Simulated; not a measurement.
# S6Cs2Rh, LDA: a self-consistent calculation at fixed positions

Program: an electronic-structure code (development build), plane waves with its own PAW datasets. The cell is a known structure type with other elements put in, at an estimated volume. It was generated, and needn't be a real material.

## Input

Lengths are in Å, energies in eV and positions fractional. Keys for the starting density, mixing and convergence are left out.

```yaml
crystal:
  lattice:
    - [0.0, 4.74321833, 4.74321833]
    - [4.74321833, 0.0, 4.74321833]
    - [4.74321833, 4.74321833, 0.0]
  atoms:
    - { symbol: S, position: [0.2392, 0.2392, 0.7608] }
    - { symbol: S, position: [0.7608, 0.7608, 0.2392] }
    - { symbol: S, position: [0.7608, 0.2392, 0.2392] }
    - { symbol: S, position: [0.2392, 0.7608, 0.7608] }
    - { symbol: S, position: [0.2392, 0.7608, 0.2392] }
    - { symbol: S, position: [0.7608, 0.2392, 0.7608] }
    - { symbol: Cs, position: [0.25, 0.25, 0.25] }
    - { symbol: Cs, position: [0.75, 0.75, 0.75] }
    - { symbol: Rh, position: [0.0, 0.0, 0.0] }
kpoints:
  mp_grid: { grid: [4, 4, 4], shift: [0.0, 0.0, 0.0] }
magnetization:
  spin_polarized: false
scf:
  occupations: { method: cold, width: 0.1409 }
  lower_state_search: "off"
hamiltonian:
  pseudopotentials: { kind: paw }
  xc: lda
basis:
  ecutwfc: 420
```

## Result

- Free energy: -22505.6472 eV per cell, -2500.6275 eV per atom (its zero depends on the PAW datasets)
- Energy extrapolated to zero smearing: -22505.6617 eV per cell
- Valence electrons: 71
- k-points at the start of the run: 8
- Spin: not polarised

Electrons near each atom are the smooth valence density's integral over a sphere (radii in Å: S 1.32, Cs 1.40, Rh 1.40). The spheres may overlap, only waves up to 11 Å⁻¹ are summed, and the values aren't ionic charges.

| Atom | Electrons |
|---|---|
| S 1 | 5.11 |
| S 2 | 5.11 |
| S 3 | 5.11 |
| S 4 | 5.11 |
| S 5 | 5.11 |
| S 6 | 5.11 |
| Cs 7 | 6.72 |
| Cs 8 | 6.72 |
| Rh 9 | 16.90 |

Long-wave Fourier components of the smooth valence density, as its integral over the cell times exp(-iG·r), in electrons:

| h k l | d, Å | Re | Im |
|---|---|---|---|
| 0 0 1 | 5.477 | 16.4 | 0.00 |
| 0 1 0 | 5.477 | 16.4 | 0.00 |
| 1 0 0 | 5.477 | 16.4 | 0.00 |
| 1 1 1 | 5.477 | 16.4 | 0.00 |
| 0 1 1 | 4.743 | 11.2 | 0.00 |
| 1 0 1 | 4.743 | 11.2 | 0.00 |
| 1 1 0 | 4.743 | 11.2 | 0.00 |
| 0 1 -1 | 3.354 | 12.8 | 0.00 |
| 1 0 -1 | 3.354 | 12.8 | 0.00 |
| 1 1 2 | 3.354 | 12.8 | 0.00 |
| 1 2 1 | 3.354 | 12.8 | 0.00 |
| 1 -1 0 | 3.354 | 12.8 | 0.00 |
| 2 1 1 | 3.354 | 12.8 | 0.00 |
| 0 1 2 | 2.860 | 9.89 | 0.00 |

This state isn't known to be the ground state.
